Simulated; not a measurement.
# N2OsTiI2, a composed functional: a self-consistent calculation at fixed positions

Program: an electronic-structure code (development build), plane waves with its own PAW datasets. The cell is a crystal's, with a point defect. It was generated, and needn't be a real material.

## Input

Lengths are in Å, energies in eV and positions fractional. Keys for the starting density, mixing and convergence are left out.

```yaml
crystal:
  lattice:
    - [3.980531, -0.16754, -0.031473]
    - [-0.14943, 3.520332, 0.007228]
    - [-0.071515, 0.018414, 9.061562]
  atoms:
    - { symbol: "N", position: [0.011427, 0.950779, 0.965845], spin: 0.0 }
    - { symbol: "N", position: [0.499028, 0.501468, 0.027055], spin: 0.0 }
    - { symbol: Os, position: [0.999987, 0.448716, 0.090631], spin: 2.0 }
    - { symbol: Ti, position: [0.507572, 0.983074, 0.922399], spin: 1.0 }
    - { symbol: I, position: [0.026802, 0.009253, 0.309129], spin: 0.0 }
    - { symbol: I, position: [0.496794, 0.471148, 0.688603], spin: 0.0 }
kpoints:
  mp_grid: { grid: [5, 5, 2], shift: [0, 0, 0] }
magnetization:
  spin_polarized: true
scf:
  occupations: { method: fermi_dirac }
hamiltonian:
  pseudopotentials: { kind: paw }
  xc:
    exchange: pbe
    correlation: pbe
    exx: [{ coeff: 0.32, omega: 0.605 }, { coeff: 0.086 }]
basis:
  ecutwfc: 420
```

## Result

- Free energy: -29689.7576 eV per cell, -4948.2929 eV per atom (its zero depends on the PAW datasets)
- Energy extrapolated to zero smearing: -29689.7436 eV per cell
- Valence electrons: 72
- k-points at the start of the run: 26
- Spin: collinear
- Total spin moment of the cell: about 1.6 μB

Electrons near each atom are the smooth valence density's integral over a sphere (radii in Å: N 1.02, Os 1.40, Ti 1.40, I 1.40). The spheres may overlap, only waves up to 11 Å⁻¹ are summed, and the values aren't ionic charges. The spin moments are the program's own, from other spheres that don't overlap.

| Atom | Electrons | Spin moment, μB |
|---|---|---|
| N 1 | 4.99 | 0.17 |
| N 2 | 5.04 | 0.10 |
| Os 3 | 15.08 | 0.74 |
| Ti 4 | 11.49 | 0.02 |
| I 5 | 15.20 | 0.06 |
| I 6 | 15.18 | 0.02 |

Long-wave Fourier components of the smooth valence density, as its integral over the cell times exp(-iG·r), in electrons:

| h k l | d, Å | Re | Im |
|---|---|---|---|
| 0 0 1 | 9.061 | 20.1 | -2.62 |
| 0 0 2 | 4.530 | -1.14 | -3.38 |
| 1 0 0 | 3.970 | 2.37 | -2.19 |
| 1 0 -1 | 3.657 | 3.62 | 30.5 |
| 1 0 1 | 3.615 | 0.17 | -28.6 |
| 0 1 0 | 3.511 | -1.92 | -3.99 |
| 0 1 1 | 3.277 | -2.29 | -9.93 |
| 0 1 -1 | 3.270 | -0.11 | 10.3 |
| 0 0 3 | 3.020 | 23.7 | -0.96 |
| 1 0 -2 | 3.009 | -1.32 | -0.82 |
| 1 0 2 | 2.963 | 0.29 | 3.49 |
| 0 1 2 | 2.779 | -4.28 | 29.8 |
| 0 1 -2 | 2.771 | 4.20 | -25.9 |
| 1 -1 0 | 2.747 | 10.3 | 0.01 |

This state isn't known to be the ground state.
